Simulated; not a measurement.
# Ba2Hg2F12, a composed functional: a self-consistent calculation at fixed positions

Program: an electronic-structure code (development build), plane waves with its own PAW datasets. The cell is a known structure type with other elements put in, at an estimated volume. It was generated, and needn't be a real material.

## Input

Lengths are in Å, energies in eV and positions fractional. Keys for the starting density, mixing and convergence are left out.

```yaml
crystal:
  lattice:
    - [3.838017, 5.693478, 0.0]
    - [3.838017, -5.693478, 0.0]
    - [0.0, 0.0, -5.46293]
  atoms:
    - { symbol: Ba, position: [0.25, 0.75, 0.55642] }
    - { symbol: Ba, position: [0.75, 0.25, 0.44358] }
    - { symbol: Hg, position: [0.25, 0.25, 0.0] }
    - { symbol: Hg, position: [0.75, 0.75, 0.0] }
    - { symbol: F, position: [0.43, 0.57, 0.8443] }
    - { symbol: F, position: [0.07, 0.93, 0.8443] }
    - { symbol: F, position: [0.57, 0.43, 0.1557] }
    - { symbol: F, position: [0.93, 0.07, 0.1557] }
    - { symbol: F, position: [0.6779, 0.9341, 0.7459] }
    - { symbol: F, position: [0.8221, 0.5659, 0.7459] }
    - { symbol: F, position: [0.9341, 0.6779, 0.2541] }
    - { symbol: F, position: [0.5659, 0.8221, 0.2541] }
    - { symbol: F, position: [0.3221, 0.0659, 0.2541] }
    - { symbol: F, position: [0.1779, 0.4341, 0.2541] }
    - { symbol: F, position: [0.0659, 0.3221, 0.7459] }
    - { symbol: F, position: [0.4341, 0.1779, 0.7459] }
kpoints:
  mp_grid: { grid: [3, 3, 4], shift: [0.5, 0.5, 0.5] }
magnetization:
  spin_polarized: false
scf:
  occupations: { method: fermi_dirac }
  lower_state_search: "off"
hamiltonian:
  pseudopotentials: { kind: paw }
  xc: { exchange: r2scan, correlation: pbesol }
basis:
  ecutwfc: 500
```

## Result

- Free energy: -49366.9861 eV per cell, -3085.4366 eV per atom (its zero depends on the PAW datasets)
- Energy extrapolated to zero smearing: -49366.7778 eV per cell
- Valence electrons: 144
- k-points at the start of the run: 8
- Spin: not polarised

Electrons near each atom are the smooth valence density's integral over a sphere (radii in Å: Ba 1.40, Hg 1.40, F 0.96). The spheres may overlap, only waves up to 11 Å⁻¹ are summed, and the values aren't ionic charges.

| Atom | Electrons |
|---|---|
| Ba 1 | 7.34 |
| Ba 2 | 7.34 |
| Hg 3 | 18.64 |
| Hg 4 | 18.64 |
| F 5 | 6.73 |
| F 6 | 6.73 |
| F 7 | 6.73 |
| F 8 | 6.73 |
| F 9 | 6.69 |
| F 10 | 6.69 |
| F 11 | 6.69 |
| F 12 | 6.69 |
| F 13 | 6.69 |
| F 14 | 6.69 |
| F 15 | 6.69 |
| F 16 | 6.69 |

Long-wave Fourier components of the smooth valence density, as its integral over the cell times exp(-iG·r), in electrons:

| h k l | d, Å | Re | Im |
|---|---|---|---|
| 1 -1 0 | 5.694 | 34.9 | 0.00 |
| 0 0 1 | 5.463 | 34.2 | 0.00 |
| 0 1 1 | 4.145 | -0.21 | 0.00 |
| 0 1 -1 | 4.145 | 0.21 | 0.00 |
| 1 0 1 | 4.145 | 0.21 | 0.00 |
| 1 0 -1 | 4.145 | -0.21 | 0.00 |
| 1 -1 1 | 3.942 | 47.5 | 0.00 |
| 1 -1 -1 | 3.942 | 47.5 | 0.00 |
| 1 1 0 | 3.838 | -31.5 | 0.00 |
| 0 2 0 | 3.183 | -17.4 | 0.00 |
| 2 0 0 | 3.183 | -17.4 | 0.00 |
| 1 1 1 | 3.140 | -18.9 | 0.00 |
| 1 1 -1 | 3.140 | -18.9 | 0.00 |
| 1 -2 1 | 2.888 | 5.26 | 0.00 |

This state isn't known to be the ground state.
